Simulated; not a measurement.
# F6I2Sn4, a composed functional: a self-consistent calculation at fixed positions

Program: an electronic-structure code (development build), plane waves with its own PAW datasets. The cell is a crystal's, with a point defect. It was generated, and needn't be a real material.

## Input

Lengths are in Å, energies in eV and positions fractional. Keys for the starting density, mixing and convergence are left out.

```yaml
crystal:
  lattice:
    - [0.019638, 4.372696, 0.003005]
    - [6.808348, -2.156017, -0.021737]
    - [0.027994, -0.006422, -9.509908]
  atoms:
    - { symbol: F, position: [0.204318, 0.399094, 0.472027] }
    - { symbol: I, position: [0.760427, 0.585174, 0.952436] }
    - { symbol: F, position: [0.201787, 0.417139, 0.049891] }
    - { symbol: F, position: [0.776119, 0.59291, 0.540888] }
    - { symbol: F, position: [0.005884, 0.04362, 0.732061] }
    - { symbol: I, position: [0.044447, 0.964872, 0.249646] }
    - { symbol: F, position: [0.309594, 0.565051, 0.75751] }
    - { symbol: F, position: [0.740831, 0.442353, 0.241449] }
    - { symbol: Sn, position: [0.363922, 0.720581, 0.555154] }
    - { symbol: Sn, position: [0.632923, 0.272945, 0.084969] }
    - { symbol: Sn, position: [0.371382, 0.718898, 0.938511] }
    - { symbol: Sn, position: [0.630171, 0.274256, 0.417013] }
kpoints:
  mp_grid: { grid: [4, 3, 2], shift: [0.0, 0.5, 0.0] }
magnetization:
  spin_polarized: false
scf:
  occupations: { method: fermi_dirac, width: 0.0334 }
  lower_state_search: "off"
hamiltonian:
  pseudopotentials: { kind: paw }
  xc: { exchange: rpbe, correlation: pbe }
basis:
  ecutwfc: 420
```

## Result

- Free energy: -44031.8743 eV per cell, -3669.3229 eV per atom (its zero depends on the PAW datasets)
- Energy extrapolated to zero smearing: -44031.8743 eV per cell
- Valence electrons: 132
- k-points at the start of the run: 14
- Spin: not polarised

Electrons near each atom are the smooth valence density's integral over a sphere (radii in Å: F 0.96, I 1.40, Sn 1.40). The spheres may overlap, only waves up to 11 Å⁻¹ are summed, and the values aren't ionic charges.

| Atom | Electrons |
|---|---|
| F 1 | 6.69 |
| I 2 | 15.81 |
| F 3 | 6.73 |
| F 4 | 6.69 |
| F 5 | 6.58 |
| I 6 | 15.11 |
| F 7 | 6.75 |
| F 8 | 6.84 |
| Sn 9 | 11.92 |
| Sn 10 | 12.53 |
| Sn 11 | 12.83 |
| Sn 12 | 12.06 |

Long-wave Fourier components of the smooth valence density, as the integral over the cell of the density times exp(-iG·r), in electrons:

| h k l | d, Å | Re | Im |
|---|---|---|---|
| 0 0 1 | 9.510 | 8.13 | -9.61 |
| 0 1 0 | 6.818 | -28.6 | 5.55 |
| 0 1 1 | 5.557 | -31.8 | -5.30 |
| 0 1 -1 | 5.526 | 16.0 | 13.9 |
| 0 0 2 | 4.755 | 21.8 | 1.77 |
| 1 0 0 | 4.175 | -5.79 | 3.47 |
| 1 -1 0 | 4.153 | 2.24 | -8.95 |
| 0 1 2 | 3.911 | -36.8 | 2.27 |
| 0 1 -2 | 3.889 | -28.7 | 9.29 |
| 1 0 1 | 3.823 | 11.5 | 0.72 |
| 1 0 -1 | 3.822 | -14.0 | 12.2 |
| 1 -1 -1 | 3.810 | 26.0 | -5.24 |
| 1 -1 1 | 3.801 | -23.1 | -4.24 |
| 0 2 0 | 3.409 | 2.28 | -4.80 |

This state isn't known to be the ground state.
